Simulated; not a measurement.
# Ag2Be4, a composed functional: a self-consistent calculation at fixed positions

Program: an electronic-structure code (development build), plane waves with its own PAW datasets. The cell is strained, with displaced atoms. It was generated, and needn't be a real material.

## Input

Lengths are in Å, energies in eV and positions fractional. Keys for the starting density, mixing and convergence are left out.

```yaml
crystal:
  lattice:
    - [0.004597, 3.16651, 3.101315]
    - [3.110337, -0.054265, 3.160178]
    - [3.075104, 3.19014, -0.019033]
  atoms:
    - { symbol: Ag, position: [0.024295, 0.978769, 0.001704] }
    - { symbol: Ag, position: [0.25388, 0.253365, 0.292742] }
    - { symbol: Be, position: [0.662037, 0.587816, 0.662108] }
    - { symbol: Be, position: [0.166273, 0.606757, 0.607107] }
    - { symbol: Be, position: [0.629945, 0.645969, 0.109266] }
    - { symbol: Be, position: [0.597978, 0.164141, 0.601412] }
kpoints:
  mp_grid: { grid: [3, 3, 3], shift: [0, 0, 0] }
magnetization:
  spin_polarized: false
scf:
  occupations: { method: fermi_dirac, width: 0.0176 }
hamiltonian:
  pseudopotentials: { kind: paw }
  xc: { preset: r2scan0, exx: 0.337 }
basis:
  ecutwfc: 500
```

## Result

The hybrid ran on the mesh above. Its free energy and density were then corrected to a 5×5×5 mesh, by adding the change that an r2SCAN run showed between the two meshes.

- Free energy: -15578.6873 eV per cell, -2596.4479 eV per atom (its zero depends on the PAW datasets)
- Valence electrons: 46
- k-points at the start of the run: 14
- Spin: not polarised

Electrons near each atom are the smooth valence density's integral over a sphere (radii in Å: Ag 1.40, Be 1.31). The spheres may overlap, only waves up to 11 Å⁻¹ are summed, and the values aren't ionic charges.

| Atom | Electrons |
|---|---|
| Ag 1 | 18.47 |
| Ag 2 | 18.52 |
| Be 3 | 2.25 |
| Be 4 | 2.32 |
| Be 5 | 2.21 |
| Be 6 | 2.27 |

Long-wave Fourier components of the smooth valence density, as its integral over the cell times exp(-iG·r), in electrons:

| h k l | d, Å | Re | Im |
|---|---|---|---|
| 0 1 0 | 3.687 | 12.3 | -11.4 |
| 0 0 1 | 3.632 | 9.23 | -12.6 |
| 1 1 1 | 3.605 | 17.4 | 11.6 |
| 1 0 0 | 3.597 | 12.3 | -15.2 |
| 1 0 1 | 3.205 | 0.36 | 1.80 |
| 1 1 0 | 3.139 | 0.07 | 0.35 |
| 0 1 1 | 3.090 | 0.71 | 5.29 |
| 0 1 -1 | 2.271 | 19.2 | 4.03 |
| 1 -1 0 | 2.235 | 18.9 | -2.81 |
| 1 2 1 | 2.216 | 18.5 | -2.08 |
| 2 1 1 | 2.216 | 18.3 | -4.72 |
| 1 1 2 | 2.214 | 17.5 | -5.51 |
| 1 0 -1 | 2.188 | 18.4 | 1.03 |
| 1 -1 1 | 1.943 | 5.49 | -9.97 |

This state isn't known to be the ground state.
